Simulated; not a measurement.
# La2Pt4, PBE: a self-consistent calculation at fixed positions

Program: an electronic-structure code (development build), plane waves with its own PAW datasets. The cell is a known structure type with other elements put in, then strained and with its atoms displaced. It was generated, and needn't be a real material.

## Input

Lengths are in Å, energies in eV and positions fractional. Keys for the starting density, mixing and convergence are left out.

```yaml
crystal:
  lattice:
    - [-0.015836, 4.09527, 3.964926]
    - [3.887618, -0.028738, 3.977829]
    - [3.857373, 4.077927, 0.001508]
  atoms:
    - { symbol: La, position: [0.996098, 0.042235, 0.017888] }
    - { symbol: La, position: [0.202868, 0.291865, 0.287828] }
    - { symbol: Pt, position: [0.65093, 0.586139, 0.620513] }
    - { symbol: Pt, position: [0.198231, 0.573669, 0.613919] }
    - { symbol: Pt, position: [0.653813, 0.608661, 0.139454] }
    - { symbol: Pt, position: [0.618358, 0.110546, 0.614907] }
kpoints:
  mp_grid: { grid: [4, 4, 4], shift: [0.0, 0.5, 0.0] }
magnetization:
  spin_polarized: false
scf:
  occupations: { method: fermi_dirac }
  lower_state_search: "off"
hamiltonian:
  pseudopotentials: { kind: paw }
  xc: pbe
basis:
  ecutwfc: 420
```

## Result

- Free energy: -62597.3669 eV per cell, -10432.8945 eV per atom (its zero depends on the PAW datasets)
- Energy extrapolated to zero smearing: -62597.3213 eV per cell
- Valence electrons: 94
- k-points at the start of the run: 32
- Spin: not polarised

Electrons near each atom are the smooth valence density's integral over a sphere (radii in Å: La 1.40, Pt 1.40). The spheres may overlap, only waves up to 11 Å⁻¹ are summed, and the values aren't ionic charges.

| Atom | Electrons |
|---|---|
| La 1 | 8.29 |
| La 2 | 8.33 |
| Pt 3 | 17.05 |
| Pt 4 | 17.11 |
| Pt 5 | 17.03 |
| Pt 6 | 17.05 |

Long-wave Fourier components of the smooth valence density, as its integral over the cell times exp(-iG·r), in electrons:

| h k l | d, Å | Re | Im |
|---|---|---|---|
| 0 1 0 | 4.624 | -20.6 | 5.27 |
| 1 0 0 | 4.604 | -13.7 | 13.3 |
| 1 1 1 | 4.581 | -13.8 | -14.2 |
| 0 0 1 | 4.577 | -17.7 | 10.4 |
| 1 0 1 | 4.101 | 8.41 | -2.21 |
| 1 1 0 | 3.971 | -0.14 | -1.77 |
| 0 1 1 | 3.880 | 6.69 | 1.99 |
| 0 1 -1 | 2.857 | 6.75 | 1.87 |
| 2 1 1 | 2.849 | 7.41 | 3.82 |
| 1 -1 0 | 2.835 | 8.11 | 3.75 |
| 1 1 2 | 2.802 | 6.26 | 0.75 |
| 1 2 1 | 2.780 | 6.47 | -8.10 |
| 1 0 -1 | 2.770 | 7.46 | 6.08 |
| 1 -1 1 | 2.463 | 10.4 | -16.9 |

This state isn't known to be the ground state.
